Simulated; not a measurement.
# Cd4Au4Eu4, a composed functional: a self-consistent calculation at fixed positions

Program: an electronic-structure code (development build), plane waves with its own PAW datasets. The cell is strained, with displaced atoms. It was generated, and needn't be a real material.

## Input

Lengths are in Å, energies in eV and positions fractional. Keys for the starting density, mixing and convergence are left out.

```yaml
crystal:
  lattice:
    - [7.507403, 0.147858, 0.007556]
    - [0.08822, 4.423003, 0.001436]
    - [0.008791, 0.0028, 8.613209]
  atoms:
    - { symbol: Cd, position: [0.141703, 0.25738, 0.056911] }
    - { symbol: Cd, position: [0.354514, 0.751597, 0.561059] }
    - { symbol: Cd, position: [0.646302, 0.246995, 0.434918] }
    - { symbol: Cd, position: [0.856578, 0.750457, 0.935825] }
    - { symbol: Au, position: [0.260961, 0.249062, 0.378957] }
    - { symbol: Au, position: [0.240023, 0.737937, 0.870742] }
    - { symbol: Au, position: [0.761109, 0.264685, 0.125774] }
    - { symbol: Au, position: [0.738257, 0.762186, 0.615332] }
    - { symbol: Eu, position: [0.037034, 0.243015, 0.688493] }
    - { symbol: Eu, position: [0.463315, 0.753055, 0.180913] }
    - { symbol: Eu, position: [0.536413, 0.239424, 0.8193] }
    - { symbol: Eu, position: [0.957749, 0.753271, 0.309524] }
kpoints:
  mp_grid: { grid: [3, 4, 2], shift: [0.5, 0.5, 0.0] }
magnetization:
  spin_polarized: false
scf:
  occupations: { method: fermi_dirac }
  lower_state_search: "off"
hamiltonian:
  pseudopotentials: { kind: paw }
  xc: { exchange: pbe, correlation: vwn5 }
basis:
  ecutwfc: 420
```

## Result

- Free energy: -121551.6078 eV per cell, -10129.3007 eV per atom (its zero depends on the PAW datasets)
- Energy extrapolated to zero smearing: -121550.7884 eV per cell
- Valence electrons: 224
- k-points at the start of the run: 12
- Spin: not polarised

Electrons near each atom are the smooth valence density's integral over a sphere (radii in Å: Cd 1.40, Au 1.40, Eu 1.40). The spheres may overlap, only waves up to 11 Å⁻¹ are summed, and the values aren't ionic charges.

| Atom | Electrons |
|---|---|
| Cd 1 | 18.88 |
| Cd 2 | 18.88 |
| Cd 3 | 18.90 |
| Cd 4 | 18.88 |
| Au 5 | 17.96 |
| Au 6 | 17.99 |
| Au 7 | 17.99 |
| Au 8 | 17.97 |
| Eu 9 | 14.78 |
| Eu 10 | 14.78 |
| Eu 11 | 14.78 |
| Eu 12 | 14.79 |

Long-wave Fourier components of the smooth valence density, as its integral over the cell times exp(-iG·r), in electrons:

| h k l | d, Å | Re | Im |
|---|---|---|---|
| 0 0 1 | 8.613 | 0.32 | 0.08 |
| 1 0 0 | 7.503 | 0.30 | 0.63 |
| 1 0 1 | 5.663 | 24.6 | 0.28 |
| 1 0 -1 | 5.652 | 19.4 | -0.90 |
| 0 1 0 | 4.420 | 0.38 | 0.03 |
| 0 0 2 | 4.307 | 13.8 | 1.53 |
| 0 1 1 | 3.934 | -23.7 | 1.00 |
| 0 1 -1 | 3.932 | 16.7 | -2.60 |
| 1 1 0 | 3.876 | -1.28 | 1.09 |
| 2 0 0 | 3.752 | -29.1 | 0.73 |
| 1 -1 0 | 3.744 | -1.06 | 1.97 |
| 1 0 2 | 3.738 | 12.4 | 0.15 |
| 1 0 -2 | 3.732 | -14.6 | 0.29 |
| 1 1 1 | 3.537 | -3.66 | -0.31 |

This state isn't known to be the ground state.
